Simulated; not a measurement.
# TaH2, a composed functional: a self-consistent calculation at fixed positions

Program: an electronic-structure code (development build), plane waves with its own PAW datasets. The cell is a known structure type with other elements put in, then strained and with its atoms displaced. It was generated, and needn't be a real material.

## Input

Lengths are in Å, energies in eV and positions fractional. Keys for the starting density, mixing and convergence are left out.

```yaml
crystal:
  lattice:
    - [-0.089678, 2.340321, 2.491348]
    - [2.42253, -0.05247, 2.454139]
    - [2.34015, 2.220733, 0.029911]
  atoms:
    - { symbol: Ta, position: [0.012771, 0.001172, 0.974271] }
    - { symbol: H, position: [0.263333, 0.291312, 0.194466] }
    - { symbol: H, position: [0.795094, 0.742603, 0.717363] }
kpoints:
  mp_grid: { grid: [6, 6, 7], shift: [0.5, 0.5, 0.5] }
magnetization:
  spin_polarized: false
scf:
  occupations: { method: fermi_dirac }
  lower_state_search: "off"
hamiltonian:
  pseudopotentials: { kind: paw }
  xc:
    exchange: { pbe: { weight: 1.0, kappa: 0.459, mu: 0.2497 } }
    correlation: lda
basis:
  ecutwfc: 420
```

## Result

- Free energy: -10070.5370 eV per cell, -3356.8457 eV per atom (its zero depends on the PAW datasets)
- Energy extrapolated to zero smearing: -10070.5151 eV per cell
- Valence electrons: 15
- k-points at the start of the run: 126
- Spin: not polarised

Electrons near each atom are the smooth valence density's integral over a sphere (radii in Å: Ta 1.40, H 0.66). The spheres may overlap, only waves up to 11 Å⁻¹ are summed, and the values aren't ionic charges.

| Atom | Electrons |
|---|---|
| Ta 1 | 11.11 |
| H 2 | 0.73 |
| H 3 | 0.74 |

Long-wave Fourier components of the smooth valence density, as its integral over the cell times exp(-iG·r), in electrons:

| h k l | d, Å | Re | Im |
|---|---|---|---|
| 1 0 0 | 2.861 | 6.31 | -0.51 |
| 0 1 0 | 2.802 | 5.80 | -0.01 |
| 1 1 1 | 2.718 | 5.70 | 0.43 |
| 0 0 1 | 2.671 | 5.61 | 0.92 |
| 1 1 0 | 2.457 | 3.89 | -0.09 |
| 0 1 1 | 2.421 | 3.71 | 0.56 |
| 1 0 1 | 2.302 | 3.41 | 0.26 |
| 1 -1 0 | 1.732 | 3.23 | -0.24 |
| 1 0 -1 | 1.726 | 3.05 | -0.93 |
| 1 2 1 | 1.723 | 3.17 | 0.06 |
| 2 1 1 | 1.704 | 3.11 | -0.17 |
| 0 1 -1 | 1.657 | 2.80 | -0.64 |
| 1 1 2 | 1.611 | 2.60 | 0.65 |
| 2 1 0 | 1.494 | 1.52 | -0.25 |

This state isn't known to be the ground state.
